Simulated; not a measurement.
# YbNi2Ge2, a composed functional: a self-consistent calculation at fixed positions

Program: an electronic-structure code (development build), plane waves with its own PAW datasets. The cell is a known structure type with other elements put in, at an estimated volume. It was generated, and needn't be a real material.

## Input

Lengths are in Å, energies in eV and positions fractional. Keys for the starting density, mixing and convergence are left out.

```yaml
crystal:
  lattice:
    - [0.0, 4.084958, 0.0]
    - [4.084958, 0.0, 0.0]
    - [2.042479, 2.042479, -4.70775]
  atoms:
    - { symbol: Yb, position: [0.0, 0.0, 0.0] }
    - { symbol: Ni, position: [0.75, 0.25, 0.5] }
    - { symbol: Ni, position: [0.25, 0.75, 0.5] }
    - { symbol: Ge, position: [0.376, 0.376, 0.248] }
    - { symbol: Ge, position: [0.624, 0.624, 0.752] }
kpoints:
  mp_grid: { grid: [5, 5, 4], shift: [0.5, 0.5, 0.0] }
magnetization:
  spin_polarized: false
scf:
  occupations: { method: fermi_dirac }
  lower_state_search: "off"
hamiltonian:
  pseudopotentials: { kind: paw }
  xc: { exchange: r2scan, correlation: pbe }
basis:
  ecutwfc: 500
```

## Result

- Free energy: -34100.5870 eV per cell, -6820.1174 eV per atom (its zero depends on the PAW datasets)
- Energy extrapolated to zero smearing: -34100.4798 eV per cell
- Valence electrons: 88
- k-points at the start of the run: 33
- Spin: not polarised

Electrons near each atom are the smooth valence density's integral over a sphere (radii in Å: Yb 1.40, Ni 1.38, Ge 1.40). The spheres may overlap, only waves up to 11 Å⁻¹ are summed, and the values aren't ionic charges.

| Atom | Electrons |
|---|---|
| Yb 1 | 22.10 |
| Ni 2 | 17.78 |
| Ni 3 | 17.78 |
| Ge 4 | 13.35 |
| Ge 5 | 13.35 |

Long-wave Fourier components of the smooth valence density, as its integral over the cell times exp(-iG·r), in electrons:

| h k l | d, Å | Re | Im |
|---|---|---|---|
| 0 0 1 | 4.708 | -11.6 | 0.00 |
| 0 1 0 | 3.748 | 2.96 | 0.00 |
| 0 1 1 | 3.748 | 2.96 | 0.00 |
| 1 0 0 | 3.748 | 2.96 | 0.00 |
| 1 0 1 | 3.748 | 2.96 | 0.00 |
| 1 1 1 | 2.889 | 8.17 | 0.00 |
| 1 -1 0 | 2.889 | 8.17 | 0.00 |
| 0 1 2 | 2.489 | 26.4 | 0.00 |
| 0 1 -1 | 2.489 | 26.4 | 0.00 |
| 1 0 2 | 2.489 | 26.4 | 0.00 |
| 1 0 -1 | 2.489 | 26.4 | 0.00 |
| 1 1 0 | 2.462 | 39.0 | 0.00 |
| 1 1 2 | 2.462 | 39.0 | 0.00 |
| 1 -1 1 | 2.462 | 39.0 | 0.00 |

This state isn't known to be the ground state.
